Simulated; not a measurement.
# Ga4Te6, PBE: a self-consistent calculation at fixed positions

Program: an electronic-structure code (development build), plane waves with its own PAW datasets. The cell is a known structure type with other elements put in, then strained and with its atoms displaced. It was generated, and needn't be a real material.

## Input

Lengths are in Å, energies in eV and positions fractional. Keys for the starting density, mixing and convergence are left out.

```yaml
crystal:
  lattice:
    - [0.071624, 4.129948, -0.051546]
    - [7.15394, -1.937069, -0.09148]
    - [1.043577, 0.142128, -9.64947]
  atoms:
    - { symbol: Ga, position: [0.185345, 0.382482, 0.870104] }
    - { symbol: Ga, position: [0.799786, 0.577421, 0.111641] }
    - { symbol: Ga, position: [0.558321, 0.226277, 0.533588] }
    - { symbol: Ga, position: [0.370147, 0.79002, 0.43177] }
    - { symbol: Te, position: [0.084328, 0.084822, 0.700812] }
    - { symbol: Te, position: [0.966084, 0.901004, 0.295775] }
    - { symbol: Te, position: [0.766561, 0.572873, 0.659602] }
    - { symbol: Te, position: [0.293889, 0.438817, 0.326551] }
    - { symbol: Te, position: [0.360856, 0.771159, 0.966345] }
    - { symbol: Te, position: [0.617072, 0.254736, 0.032402] }
kpoints:
  mp_grid: { grid: [5, 3, 2], shift: [0.0, 0.0, 0.5] }
magnetization:
  spin_polarized: false
scf:
  occupations: { method: fermi_dirac }
  lower_state_search: "off"
hamiltonian:
  pseudopotentials: { kind: paw }
  xc: pbe
basis:
  ecutwfc: 420
```

## Result

- Free energy: -57011.6298 eV per cell, -5701.1630 eV per atom (its zero depends on the PAW datasets)
- Energy extrapolated to zero smearing: -57011.5303 eV per cell
- Valence electrons: 148
- k-points at the start of the run: 15
- Spin: not polarised

Electrons near each atom are the smooth valence density's integral over a sphere (radii in Å: Ga 1.40, Te 1.40). The spheres may overlap, only waves up to 11 Å⁻¹ are summed, and the values aren't ionic charges.

| Atom | Electrons |
|---|---|
| Ga 1 | 11.85 |
| Ga 2 | 11.96 |
| Ga 3 | 11.89 |
| Ga 4 | 11.99 |
| Te 5 | 14.11 |
| Te 6 | 14.17 |
| Te 7 | 13.99 |
| Te 8 | 14.03 |
| Te 9 | 14.04 |
| Te 10 | 14.18 |

Long-wave Fourier components of the smooth valence density, as the integral over the cell of the density times exp(-iG·r), in electrons:

| h k l | d, Å | Re | Im |
|---|---|---|---|
| 0 0 1 | 9.629 | 0.10 | -2.14 |
| 0 1 0 | 7.133 | -15.4 | -0.77 |
| 0 1 1 | 6.102 | 4.37 | 0.09 |
| 0 1 -1 | 5.421 | -25.6 | -2.69 |
| 0 0 2 | 4.814 | 7.95 | 2.54 |
| 0 1 2 | 4.240 | -11.0 | 1.21 |
| 1 0 0 | 3.999 | -6.06 | -7.57 |
| 1 -1 0 | 3.931 | 6.96 | -13.2 |
| 0 1 -2 | 3.781 | 5.59 | -5.44 |
| 1 0 1 | 3.772 | 1.41 | 7.45 |
| 1 -1 -1 | 3.653 | -10.9 | 1.99 |
| 1 -1 1 | 3.626 | -11.2 | 4.66 |
| 1 0 -1 | 3.619 | -0.89 | -1.15 |
| 0 2 0 | 3.566 | -9.79 | 6.66 |

This state isn't known to be the ground state.
